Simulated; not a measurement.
# Sn2Ce4Ge4, r2SCAN +U: a self-consistent calculation at fixed positions

Program: an electronic-structure code (development build), plane waves with its own PAW datasets. The cell is a known structure type with other elements put in, at an estimated volume. It was generated, and needn't be a real material.

## Input

Lengths are in Å, energies in eV and positions fractional. Keys for the starting density, mixing and convergence are left out.

```yaml
crystal:
  lattice:
    - [7.66696926, 0.0, 0.0]
    - [0.0, 7.66696926, 0.0]
    - [0.0, 0.0, 4.4412255]
  atoms:
    - { symbol: Sn, position: [0.0, 0.0, 0.0] }
    - { symbol: Sn, position: [0.5, 0.5, 0.0] }
    - { symbol: Ce, position: [0.17965, 0.67965, 0.5], spin: 1.0 }
    - { symbol: Ce, position: [0.32035, 0.17965, 0.5], spin: -1.0 }
    - { symbol: Ce, position: [0.82035, 0.32035, 0.5], spin: 1.0 }
    - { symbol: Ce, position: [0.67965, 0.82035, 0.5], spin: -1.0 }
    - { symbol: Ge, position: [0.38192, 0.88192, 0.0] }
    - { symbol: Ge, position: [0.11808, 0.38192, 0.0] }
    - { symbol: Ge, position: [0.61808, 0.11808, 0.0] }
    - { symbol: Ge, position: [0.88192, 0.61808, 0.0] }
kpoints:
  mp_grid: { grid: [3, 3, 4], shift: [0.0, 0.0, 0.0] }
magnetization:
  spin_polarized: true
scf:
  occupations: { method: fermi_dirac }
hamiltonian:
  pseudopotentials: { kind: paw }
  xc: r2scan
  hubbard:
    projectors: all-electron-ortho-atomic
    sites: [{ species: Ce, l: f, u: 7.12, j: 0.81 }]
basis:
  ecutwfc: 500
```

## Result

- Free energy: -55654.2008 eV per cell, -5565.4201 eV per atom (its zero depends on the PAW datasets)
- Energy extrapolated to zero smearing: -55654.1448 eV per cell
- Valence electrons: 132
- k-points at the start of the run: 19 (the crystal's symmetry wasn't imposed)
- Spin: collinear
- Total spin moment of the cell: about 0.0 μB

Electrons near each atom are the smooth valence density's integral over a sphere (radii in Å: Sn 1.40, Ce 1.40, Ge 1.40). The spheres may overlap, only waves up to 11 Å⁻¹ are summed, and the values aren't ionic charges. The spin moments are the program's own, from other spheres that don't overlap.

| Atom | Electrons | Spin moment, μB |
|---|---|---|
| Sn 1 | 12.25 | 0.00 |
| Sn 2 | 12.24 | 0.00 |
| Ce 3 | 9.31 | 1.02 |
| Ce 4 | 9.31 | -1.02 |
| Ce 5 | 9.31 | 1.02 |
| Ce 6 | 9.31 | -1.02 |
| Ge 7 | 13.03 | 0.00 |
| Ge 8 | 13.03 | 0.00 |
| Ge 9 | 13.03 | 0.00 |
| Ge 10 | 13.03 | 0.00 |

Long-wave Fourier components of the smooth valence density, as its integral over the cell times exp(-iG·r), in electrons:

| h k l | d, Å | Re | Im |
|---|---|---|---|
| 1 1 0 | 5.421 | -9.95 | 0.00 |
| 1 -1 0 | 5.421 | -9.95 | 0.00 |
| 0 0 1 | 4.441 | 38.1 | 0.00 |
| 0 2 0 | 3.833 | 7.29 | 0.00 |
| 2 0 0 | 3.833 | 7.29 | 0.00 |
| 1 1 1 | 3.436 | -0.38 | 0.00 |
| 1 1 -1 | 3.436 | -0.38 | 0.00 |
| 1 -1 1 | 3.436 | -0.38 | 0.00 |
| 1 -1 -1 | 3.436 | -0.38 | 0.00 |
| 1 2 0 | 3.429 | 12.8 | 0.00 |
| 1 -2 0 | 3.429 | -12.8 | 0.00 |
| 2 1 0 | 3.429 | -12.8 | 0.00 |
| 2 -1 0 | 3.429 | 12.8 | 0.00 |
| 0 2 1 | 2.902 | 29.8 | 0.00 |

This state isn't known to be the ground state. An open f shell has many self-consistent states, and a run often ends in a higher one.
